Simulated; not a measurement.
# Sn2Cd2S8Li4, PBE: a self-consistent calculation at fixed positions

Program: an electronic-structure code (development build), plane waves with its own PAW datasets. The cell matches entry 4302974 of the Crystallography Open Database, at 1.025 times its volume per atom.

## Input

Lengths are in Å, energies in eV and positions fractional. Keys for the starting density, mixing and convergence are left out.

```yaml
crystal:
  lattice:
    - [8.021382, 0.0, 0.0]
    - [0.0, 7.026108, 0.0]
    - [0.0, 0.0, 6.542334]
  atoms:
    - { symbol: Sn, position: [0.5, 0.16993, 0.80797] }
    - { symbol: Sn, position: [0.0, 0.83007, 0.30797] }
    - { symbol: Cd, position: [0.5, 0.84284, 0.30459] }
    - { symbol: Cd, position: [0.0, 0.15716, 0.80459] }
    - { symbol: S, position: [0.5, 0.18476, 0.1754] }
    - { symbol: S, position: [0.0, 0.81524, 0.6754] }
    - { symbol: S, position: [0.5, 0.84406, 0.6973] }
    - { symbol: S, position: [0.0, 0.15594, 0.1973] }
    - { symbol: S, position: [0.25928, 0.3368, 0.6806] }
    - { symbol: S, position: [0.24072, 0.6632, 0.1806] }
    - { symbol: S, position: [0.74072, 0.3368, 0.6806] }
    - { symbol: S, position: [0.75928, 0.6632, 0.1806] }
    - { symbol: Li, position: [0.2453, 0.3324, 0.304] }
    - { symbol: Li, position: [0.2547, 0.6676, 0.804] }
    - { symbol: Li, position: [0.7547, 0.3324, 0.304] }
    - { symbol: Li, position: [0.7453, 0.6676, 0.804] }
kpoints:
  mp_grid: { grid: [3, 3, 3], shift: [0.5, 0.0, 0.0] }
magnetization:
  spin_polarized: false
scf:
  occupations: { method: fermi_dirac }
  lower_state_search: "off"
hamiltonian:
  pseudopotentials: { kind: paw }
  xc: pbe
basis:
  ecutwfc: 420
```

## Result

- Free energy: -36606.5420 eV per cell, -2287.9089 eV per atom (its zero depends on the PAW datasets)
- Energy extrapolated to zero smearing: -36606.5420 eV per cell
- Valence electrons: 128
- k-points at the start of the run: 8
- Spin: not polarised

Electrons near each atom are the smooth valence density's integral over a sphere (radii in Å: Sn 1.40, Cd 1.40, S 1.32, Li 1.40). The spheres may overlap, only waves up to 11 Å⁻¹ are summed, and the values aren't ionic charges.

| Atom | Electrons |
|---|---|
| Sn 1 | 12.37 |
| Sn 2 | 12.37 |
| Cd 3 | 18.72 |
| Cd 4 | 18.72 |
| S 5 | 5.38 |
| S 6 | 5.38 |
| S 7 | 5.37 |
| S 8 | 5.37 |
| S 9 | 5.36 |
| S 10 | 5.36 |
| S 11 | 5.36 |
| S 12 | 5.36 |
| Li 13 | 2.83 |
| Li 14 | 2.83 |
| Li 15 | 2.83 |
| Li 16 | 2.83 |

Long-wave Fourier components of the smooth valence density, as its integral over the cell times exp(-iG·r), in electrons:

| h k l | d, Å | Re | Im |
|---|---|---|---|
| 0 1 0 | 7.026 | 26.0 | 0.00 |
| 1 1 0 | 5.285 | 0.00 | -7.54 |
| 1 -1 0 | 5.285 | 0.00 | 7.54 |
| 1 0 1 | 5.070 | 2.78 | 9.69 |
| 1 0 -1 | 5.070 | 2.78 | -9.69 |
| 0 1 1 | 4.788 | 35.8 | -13.2 |
| 0 1 -1 | 4.788 | -35.8 | -13.2 |
| 1 1 1 | 4.111 | 2.21 | 6.62 |
| 1 1 -1 | 4.111 | 2.21 | -6.62 |
| 1 -1 1 | 4.111 | 2.21 | 6.62 |
| 1 -1 -1 | 4.111 | 2.21 | -6.62 |
| 2 0 0 | 4.011 | 42.3 | 0.00 |
| 0 2 0 | 3.513 | -38.8 | 0.00 |
| 2 1 0 | 3.483 | 42.1 | 0.00 |

This state isn't known to be the ground state.
